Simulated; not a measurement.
# F12Bi2Ag, r2SCAN: a self-consistent calculation at fixed positions

Program: an electronic-structure code (development build), plane waves with its own PAW datasets. The cell matches entry 4331385 of the Crystallography Open Database, at 1.002 times its volume per atom.

## Input

Lengths are in Å, energies in eV and positions fractional. Keys for the starting density, mixing and convergence are left out.

```yaml
crystal:
  lattice:
    - [5.222289, 0.0, 0.0]
    - [2.352662, 5.063739, 0.0]
    - [0.166967, 2.294234, 8.640387]
  atoms:
    - { symbol: F, position: [0.323, 0.245, 0.223] }
    - { symbol: F, position: [0.677, 0.755, 0.777] }
    - { symbol: F, position: [0.134, 0.789, 0.286] }
    - { symbol: F, position: [0.866, 0.211, 0.714] }
    - { symbol: F, position: [0.682, 0.764, 0.126] }
    - { symbol: F, position: [0.318, 0.236, 0.874] }
    - { symbol: F, position: [0.771, 0.237, 0.37] }
    - { symbol: F, position: [0.229, 0.763, 0.63] }
    - { symbol: Bi, position: [0.7261, 0.01872, 0.22639] }
    - { symbol: Bi, position: [0.2739, 0.98128, 0.77361] }
    - { symbol: F, position: [0.684, 0.773, 0.427] }
    - { symbol: F, position: [0.316, 0.227, 0.573] }
    - { symbol: F, position: [0.8, 0.25, 0.048] }
    - { symbol: F, position: [0.2, 0.75, 0.952] }
    - { symbol: Ag, position: [0.5, 0.5, 0.5] }
kpoints:
  mp_grid: { grid: [4, 4, 2], shift: [0.5, 0.5, 0.0] }
magnetization:
  spin_polarized: false
scf:
  occupations: { method: fermi_dirac, width: 0.1232 }
  lower_state_search: "off"
hamiltonian:
  pseudopotentials: { kind: paw }
  xc: r2scan
basis:
  ecutwfc: 500
```

## Result

- Free energy: -42135.5949 eV per cell, -2809.0397 eV per atom (its zero depends on the PAW datasets)
- Energy extrapolated to zero smearing: -42135.5141 eV per cell
- Valence electrons: 133
- k-points at the start of the run: 16
- Spin: not polarised

Electrons near each atom are the smooth valence density's integral over a sphere (radii in Å: F 0.96, Bi 1.40, Ag 1.40). The spheres may overlap, only waves up to 11 Å⁻¹ are summed, and the values aren't ionic charges.

| Atom | Electrons |
|---|---|
| F 1 | 6.72 |
| F 2 | 6.72 |
| F 3 | 6.74 |
| F 4 | 6.74 |
| F 5 | 6.72 |
| F 6 | 6.72 |
| F 7 | 6.73 |
| F 8 | 6.73 |
| Bi 9 | 13.41 |
| Bi 10 | 13.41 |
| F 11 | 6.74 |
| F 12 | 6.74 |
| F 13 | 6.71 |
| F 14 | 6.71 |
| Ag 15 | 17.85 |

Long-wave Fourier components of the smooth valence density, as the integral over the cell of the density times exp(-iG·r), in electrons:

| h k l | d, Å | Re | Im |
|---|---|---|---|
| 0 0 1 | 8.640 | -13.4 | 0.00 |
| 0 1 0 | 4.894 | 13.5 | 0.00 |
| 0 1 1 | 4.822 | 15.2 | 0.00 |
| 1 0 0 | 4.715 | -20.7 | 0.00 |
| 1 1 0 | 4.495 | 14.8 | 0.00 |
| 0 0 2 | 4.320 | -10.5 | 0.00 |
| 1 0 -1 | 4.313 | -10.2 | 0.00 |
| 1 1 1 | 4.250 | 10.5 | 0.00 |
| 1 0 1 | 3.985 | 39.1 | 0.00 |
| 0 1 -1 | 3.855 | 16.2 | 0.00 |
| 1 1 -1 | 3.768 | -36.4 | 0.00 |
| 0 1 2 | 3.752 | -35.9 | 0.00 |
| 1 1 2 | 3.370 | 17.8 | 0.00 |
| 1 0 -2 | 3.346 | -15.1 | 0.00 |

This state isn't known to be the ground state.
